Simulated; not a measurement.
# Cd2Ag2S2, r2SCAN50: a self-consistent calculation at fixed positions

Program: an electronic-structure code (development build), plane waves with its own PAW datasets. The cell is a known structure type with other elements put in, then strained and with its atoms displaced. It was generated, and needn't be a real material.

## Input

Lengths are in Å, energies in eV and positions fractional. Keys for the starting density, mixing and convergence are left out.

```yaml
crystal:
  lattice:
    - [2.136309, 3.489118, 0.009926]
    - [2.154673, -3.500383, 0.023141]
    - [-0.064903, 0.015911, -8.46051]
  atoms:
    - { symbol: Cd, position: [0.435688, 0.547648, 0.731001] }
    - { symbol: Cd, position: [0.575462, 0.441582, 0.254172] }
    - { symbol: Ag, position: [0.964094, 0.029192, 0.486666] }
    - { symbol: Ag, position: [0.037734, 0.050384, 0.983884] }
    - { symbol: S, position: [0.738077, 0.138787, 0.763386] }
    - { symbol: S, position: [0.232856, 0.782828, 0.254611] }
kpoints:
  mp_grid: { grid: [3, 3, 1], shift: [0, 0, 0] }
magnetization:
  spin_polarized: false
scf:
  occupations: { method: fermi_dirac, width: 0.0617 }
hamiltonian:
  pseudopotentials: { kind: paw }
  xc: r2scan50
basis:
  ecutwfc: 500
```

## Result

The hybrid ran on the mesh above. Its free energy and density were then corrected to a 5×5×2 mesh, by adding the change that an r2SCAN run showed between the two meshes.

- Free energy: -33550.5516 eV per cell, -5591.7586 eV per atom (its zero depends on the PAW datasets)
- Valence electrons: 90
- k-points at the start of the run: 5
- Spin: not polarised

Electrons near each atom are the smooth valence density's integral over a sphere (radii in Å: Cd 1.40, Ag 1.40, S 1.32). The spheres may overlap, only waves up to 11 Å⁻¹ are summed, and the values aren't ionic charges.

| Atom | Electrons |
|---|---|
| Cd 1 | 18.96 |
| Cd 2 | 18.90 |
| Ag 3 | 18.04 |
| Ag 4 | 18.08 |
| S 5 | 5.65 |
| S 6 | 5.48 |

Long-wave Fourier components of the smooth valence density, as its integral over the cell times exp(-iG·r), in electrons:

| h k l | d, Å | Re | Im |
|---|---|---|---|
| 0 0 1 | 8.460 | -2.53 | 0.16 |
| 0 0 2 | 4.230 | -9.26 | 3.54 |
| 0 1 0 | 3.665 | 2.12 | -7.32 |
| 1 0 0 | 3.648 | 0.63 | 0.74 |
| 1 -1 0 | 3.495 | 41.9 | 6.15 |
| 0 1 -1 | 3.382 | 5.41 | -3.81 |
| 1 0 -1 | 3.364 | -4.59 | -4.64 |
| 0 1 1 | 3.345 | -1.92 | -1.05 |
| 1 0 1 | 3.336 | 8.33 | -6.01 |
| 1 -1 1 | 3.234 | -22.6 | -2.86 |
| 1 -1 -1 | 3.226 | 21.1 | -6.91 |
| 0 0 3 | 2.820 | 4.86 | 1.49 |
| 0 1 -2 | 2.791 | 42.2 | -12.3 |
| 1 0 -2 | 2.778 | 47.2 | -7.54 |

This state isn't known to be the ground state.
